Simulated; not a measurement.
# Ag6Sn2, a composed functional: a self-consistent calculation at fixed positions

Program: an electronic-structure code (development build), plane waves with its own PAW datasets. The cell is a crystal's, with a point defect. It was generated, and needn't be a real material.

## Input

Lengths are in Å, energies in eV and positions fractional. Keys for the starting density, mixing and convergence are left out.

```yaml
crystal:
  lattice:
    - [5.874071, -0.006664, -0.003807]
    - [-0.005338, 4.716208, -0.013532]
    - [-0.003307, -0.014676, 5.132519]
  atoms:
    - { symbol: Ag, position: [0.99761, 0.247592, 0.654704] }
    - { symbol: Sn, position: [0.501029, 0.258728, 0.677018] }
    - { symbol: Ag, position: [0.492118, 0.747649, 0.340345] }
    - { symbol: Ag, position: [0.001804, 0.74064, 0.338897] }
    - { symbol: Ag, position: [0.243561, 0.757431, 0.813368] }
    - { symbol: Ag, position: [0.741053, 0.259436, 0.170104] }
    - { symbol: Sn, position: [0.251356, 0.243547, 0.161196] }
    - { symbol: Ag, position: [0.755272, 0.748932, 0.822391] }
kpoints:
  mp_grid: { grid: [3, 4, 4], shift: [0.5, 0.5, 0.5] }
magnetization:
  spin_polarized: false
scf:
  occupations: { method: fermi_dirac }
  lower_state_search: "off"
hamiltonian:
  pseudopotentials: { kind: paw }
  xc: { exchange: { rpw86: 0.11, pbe: 0.89 }, correlation: lyp }
basis:
  ecutwfc: 420
```

## Result

- Free energy: -57605.0981 eV per cell, -7200.6373 eV per atom (its zero depends on the PAW datasets)
- Energy extrapolated to zero smearing: -57605.0580 eV per cell
- Valence electrons: 142
- k-points at the start of the run: 24
- Spin: not polarised

Electrons near each atom are the smooth valence density's integral over a sphere (radii in Å: Ag 1.40, Sn 1.40). The spheres may overlap, only waves up to 11 Å⁻¹ are summed, and the values aren't ionic charges.

| Atom | Electrons |
|---|---|
| Ag 1 | 18.19 |
| Sn 2 | 12.41 |
| Ag 3 | 18.17 |
| Ag 4 | 18.16 |
| Ag 5 | 18.19 |
| Ag 6 | 18.17 |
| Sn 7 | 12.39 |
| Ag 8 | 18.14 |

Long-wave Fourier components of the smooth valence density, as its integral over the cell times exp(-iG·r), in electrons:

| h k l | d, Å | Re | Im |
|---|---|---|---|
| 1 0 0 | 5.874 | 5.30 | 4.37 |
| 0 0 1 | 5.133 | -4.29 | 1.82 |
| 0 1 0 | 4.716 | -1.39 | 10.0 |
| 1 0 -1 | 3.868 | -7.71 | -2.07 |
| 1 0 1 | 3.862 | 0.04 | 7.98 |
| 1 -1 0 | 3.682 | -5.71 | 0.89 |
| 1 1 0 | 3.673 | 6.06 | -4.85 |
| 0 1 -1 | 3.483 | 2.70 | -4.50 |
| 0 1 1 | 3.463 | -1.39 | -1.46 |
| 1 -1 1 | 2.997 | -3.85 | 0.12 |
| 1 1 -1 | 2.995 | -2.17 | 6.84 |
| 1 -1 -1 | 2.986 | 2.79 | -10.5 |
| 1 1 1 | 2.980 | 3.28 | 0.28 |
| 2 0 0 | 2.937 | 0.08 | -0.21 |

This state isn't known to be the ground state.
